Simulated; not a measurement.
# TePt3P6, a composed functional: a self-consistent calculation at fixed positions

Program: an electronic-structure code (development build), plane waves with its own PAW datasets. The cell is a known structure type with other elements put in, at an estimated volume. It was generated, and needn't be a real material.

## Input

Lengths are in Å, energies in eV and positions fractional. Keys for the starting density, mixing and convergence are left out.

```yaml
crystal:
  lattice:
    - [3.095487, 5.361537, 0.0]
    - [-3.095487, 5.361537, 0.0]
    - [-3.095487, 1.787175, 5.561177]
  atoms:
    - { symbol: Te, position: [0.70847, 0.58306, 0.12551] }
    - { symbol: Pt, position: [0.50655, 0.9869, 0.51975] }
    - { symbol: Pt, position: [0.2144, 0.5712, 0.6432] }
    - { symbol: Pt, position: [0.01272, 0.97456, 0.03806] }
    - { symbol: P, position: [0.9143, 0.4711, 0.8535] }
    - { symbol: P, position: [0.6146, 0.0608, 0.8535] }
    - { symbol: P, position: [0.3246, 0.7611, 0.8535] }
    - { symbol: P, position: [0.4383, 0.7511, 0.3359] }
    - { symbol: P, position: [0.8106, 0.1024, 0.3359] }
    - { symbol: P, position: [0.087, 0.4747, 0.3359] }
kpoints:
  mp_grid: { grid: [2, 3, 2], shift: [0, 0, 0] }
magnetization:
  spin_polarized: false
scf:
  occupations: { method: gaussian, width: 0.2534 }
hamiltonian:
  pseudopotentials: { kind: paw }
  xc: { exchange: pbesol, correlation: pbesol, exx: { coeff: 0.351 } }
total_charge: 1
basis:
  ecutwfc: 420
```

## Result

The hybrid ran on the mesh above. Its free energy and density were then corrected to a 4×4×3 mesh, by adding the change that a PBEsol run showed between the two meshes.

- Free energy: -48741.9484 eV per cell, -4874.1948 eV per atom (its zero depends on the PAW datasets)
- Valence electrons: 99
- k-points at the start of the run: 8
- Spin: not polarised

Electrons near each atom are the smooth valence density's integral over a sphere (radii in Å: Te 1.40, Pt 1.40, P 1.39). The spheres may overlap, only waves up to 11 Å⁻¹ are summed, and the values aren't ionic charges.

| Atom | Electrons |
|---|---|
| Te 1 | 14.78 |
| Pt 2 | 16.99 |
| Pt 3 | 16.97 |
| Pt 4 | 17.08 |
| P 5 | 4.57 |
| P 6 | 4.58 |
| P 7 | 4.56 |
| P 8 | 4.57 |
| P 9 | 4.56 |
| P 10 | 4.57 |

Long-wave Fourier components of the smooth valence density, as its integral over the cell times exp(-iG·r), in electrons:

| h k l | d, Å | Re | Im |
|---|---|---|---|
| 0 0 1 | 5.561 | 0.49 | 0.25 |
| 0 1 1 | 5.104 | -0.18 | -1.68 |
| 1 0 0 | 5.104 | -0.21 | -1.70 |
| 1 1 0 | 5.104 | -0.21 | 1.72 |
| 0 1 0 | 4.510 | 4.33 | 17.7 |
| 1 0 -1 | 4.510 | 4.36 | 17.7 |
| 1 1 1 | 4.510 | 4.31 | -17.7 |
| 1 1 -1 | 3.292 | 33.8 | -11.4 |
| 0 1 2 | 3.292 | 33.8 | 11.4 |
| 1 0 1 | 3.292 | 33.8 | 11.4 |
| 1 -1 -1 | 3.095 | 37.8 | -0.20 |
| 1 2 1 | 3.095 | 37.7 | -0.22 |
| 2 1 0 | 3.095 | 37.8 | 0.21 |
| 0 1 -1 | 2.833 | 0.47 | 3.96 |

This state isn't known to be the ground state.
